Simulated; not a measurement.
# Pb2I2C2, PBE: a self-consistent calculation at fixed positions

Program: an electronic-structure code (development build), plane waves with its own PAW datasets. The cell is a known structure type with other elements put in, then strained and with its atoms displaced. It was generated, and needn't be a real material.

## Input

Lengths are in Å, energies in eV and positions fractional. Keys for the starting density, mixing and convergence are left out.

```yaml
crystal:
  lattice:
    - [4.095787, 0.040398, -0.017592]
    - [0.040398, 4.065811, -0.008831]
    - [-0.036535, -0.01834, 8.403362]
  atoms:
    - { symbol: Pb, position: [0.247489, 0.227881, 0.155118] }
    - { symbol: Pb, position: [0.803414, 0.73105, 0.831919] }
    - { symbol: I, position: [0.272933, 0.244505, 0.634059] }
    - { symbol: I, position: [0.731614, 0.70005, 0.339664] }
    - { symbol: C, position: [0.723576, 0.293559, 0.989905] }
    - { symbol: C, position: [0.203861, 0.797004, 0.023996] }
kpoints:
  mp_grid: { grid: [5, 5, 2], shift: [0.5, 0.0, 0.5] }
magnetization:
  spin_polarized: false
scf:
  occupations: { method: fermi_dirac }
  lower_state_search: "off"
hamiltonian:
  pseudopotentials: { kind: paw }
  xc: pbe
basis:
  ecutwfc: 420
```

## Result

- Free energy: -39331.2310 eV per cell, -6555.2052 eV per atom (its zero depends on the PAW datasets)
- Energy extrapolated to zero smearing: -39331.1516 eV per cell
- Valence electrons: 70
- k-points at the start of the run: 25
- Spin: not polarised

Electrons near each atom are the smooth valence density's integral over a sphere (radii in Å: Pb 1.40, I 1.40, C 1.06). The spheres may overlap, only waves up to 11 Å⁻¹ are summed, and the values aren't ionic charges.

| Atom | Electrons |
|---|---|
| Pb 1 | 12.14 |
| Pb 2 | 12.03 |
| I 3 | 15.06 |
| I 4 | 15.07 |
| C 5 | 3.35 |
| C 6 | 3.46 |

Long-wave Fourier components of the smooth valence density, as its integral over the cell times exp(-iG·r), in electrons:

| h k l | d, Å | Re | Im |
|---|---|---|---|
| 0 0 1 | 8.403 | 1.87 | -1.33 |
| 0 0 2 | 4.202 | -9.71 | -2.39 |
| 1 0 0 | 4.095 | 0.42 | -0.41 |
| 0 1 0 | 4.065 | -3.18 | -0.58 |
| 1 0 -1 | 3.694 | 0.38 | -1.43 |
| 1 0 1 | 3.669 | 6.99 | 2.91 |
| 0 1 -1 | 3.666 | -1.95 | -0.07 |
| 0 1 1 | 3.653 | 5.74 | 2.53 |
| 1 0 -2 | 2.945 | 31.9 | -5.96 |
| 0 1 -2 | 2.928 | 31.6 | 0.98 |
| 1 0 2 | 2.920 | -32.4 | -1.75 |
| 0 1 2 | 2.915 | -28.8 | -9.04 |
| 1 1 0 | 2.914 | -28.5 | -2.83 |
| 1 -1 0 | 2.857 | 28.6 | -9.70 |

This state isn't known to be the ground state.
